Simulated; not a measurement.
# Ti4V4O12, PBE +U: a self-consistent calculation at fixed positions

Program: an electronic-structure code (development build), plane waves with its own PAW datasets. The cell is a known structure type with other elements put in, at an estimated volume. It was generated, and needn't be a real material.

## Input

Lengths are in Å, energies in eV and positions fractional. Keys for the starting density, mixing and convergence are left out.

```yaml
crystal:
  lattice:
    - [2.56326179, 4.43969509, 0.0]
    - [-5.12652358, 8.87939017, 0.0]
    - [-2.56326179, 1.47989505, 4.73023704]
  atoms:
    - { symbol: Ti, position: [0.3554, 0.1446, 0.0662] }
    - { symbol: Ti, position: [0.3554, 0.6446, 0.0662] }
    - { symbol: Ti, position: [0.6446, 0.3554, 0.9338] }
    - { symbol: Ti, position: [0.6446, 0.8554, 0.9338] }
    - { symbol: V, position: [0.14638, 0.35362, 0.43914] }
    - { symbol: V, position: [0.14638, 0.85362, 0.43914] }
    - { symbol: V, position: [0.85362, 0.14638, 0.56086] }
    - { symbol: V, position: [0.85362, 0.64638, 0.56086] }
    - { symbol: O, position: [0.56221, 0.108085, 0.73506] }
    - { symbol: O, position: [0.56221, 0.608085, 0.73506] }
    - { symbol: O, position: [0.22162, 0.413575, 0.73506] }
    - { symbol: O, position: [0.22162, 0.913575, 0.73506] }
    - { symbol: O, position: [0.95123, 0.24328, 0.73506] }
    - { symbol: O, position: [0.95123, 0.74328, 0.73506] }
    - { symbol: O, position: [0.43779, 0.391915, 0.26494] }
    - { symbol: O, position: [0.43779, 0.891915, 0.26494] }
    - { symbol: O, position: [0.77838, 0.086425, 0.26494] }
    - { symbol: O, position: [0.77838, 0.586425, 0.26494] }
    - { symbol: O, position: [0.04877, 0.25672, 0.26494] }
    - { symbol: O, position: [0.04877, 0.75672, 0.26494] }
kpoints:
  mp_grid: { grid: [4, 3, 4], shift: [0.5, 0.5, 0.5] }
magnetization:
  spin_polarized: true
scf:
  occupations: { method: fermi_dirac }
hamiltonian:
  pseudopotentials: { kind: paw }
  xc: pbe
  hubbard:
    projectors: all-electron-ortho-atomic
    sites:
      - { species: Ti, l: d, u_eff: 2.74 }
      - { species: V, l: d, u_eff: 1.38 }
basis:
  ecutwfc: 420
```

## Result

- Free energy: -28464.6713 eV per cell, -1423.2336 eV per atom (its zero depends on the PAW datasets)
- Energy extrapolated to zero smearing: -28464.6286 eV per cell
- Valence electrons: 172
- k-points at the start of the run: 24 (the crystal's symmetry wasn't imposed)
- Spin: collinear
- Total spin moment of the cell: about 12.0 μB

Electrons near each atom are the smooth valence density's integral over a sphere (radii in Å: Ti 1.40, V 1.40, O 0.95). The spheres may overlap, only waves up to 11 Å⁻¹ are summed, and the values aren't ionic charges. The spin moments are the program's own, from other spheres that don't overlap.

| Atom | Electrons | Spin moment, μB |
|---|---|---|
| Ti 1 | 11.01 | 0.85 |
| Ti 2 | 11.01 | 0.85 |
| Ti 3 | 11.01 | 0.85 |
| Ti 4 | 11.01 | 0.85 |
| V 5 | 13.12 | 1.39 |
| V 6 | 13.12 | 1.39 |
| V 7 | 13.12 | 1.39 |
| V 8 | 13.12 | 1.39 |
| O 9 | 5.77 | -0.03 |
| O 10 | 5.77 | -0.02 |
| O 11 | 5.77 | -0.02 |
| O 12 | 5.77 | -0.02 |
| O 13 | 5.77 | -0.02 |
| O 14 | 5.77 | -0.03 |
| O 15 | 5.77 | -0.02 |
| O 16 | 5.77 | -0.03 |
| O 17 | 5.77 | -0.02 |
| O 18 | 5.77 | -0.02 |
| O 19 | 5.77 | -0.03 |
| O 20 | 5.77 | -0.02 |

Long-wave Fourier components of the smooth valence density, as its integral over the cell times exp(-iG·r), in electrons:

| h k l | d, Å | Re | Im |
|---|---|---|---|
| 0 1 1 | 5.543 | -0.04 | 0.00 |
| 0 0 1 | 4.730 | -10.7 | 0.00 |
| 1 0 0 | 4.237 | 6.74 | 0.00 |
| 0 2 1 | 4.237 | 6.72 | 0.00 |
| 1 2 0 | 4.237 | 6.74 | 0.00 |
| 1 0 -1 | 3.764 | -24.7 | 0.00 |
| 0 2 0 | 3.764 | -24.7 | 0.00 |
| 1 2 1 | 3.764 | -24.7 | 0.00 |
| 1 1 -1 | 3.476 | -0.05 | 0.00 |
| 1 1 1 | 3.476 | 0.03 | 0.00 |
| 0 1 -1 | 3.295 | 0.14 | 0.00 |
| 1 3 1 | 3.266 | -0.09 | 0.00 |
| 1 -1 0 | 3.034 | 0.04 | 0.00 |
| 1 3 0 | 3.034 | 0.07 | 0.00 |

This state isn't known to be the ground state.
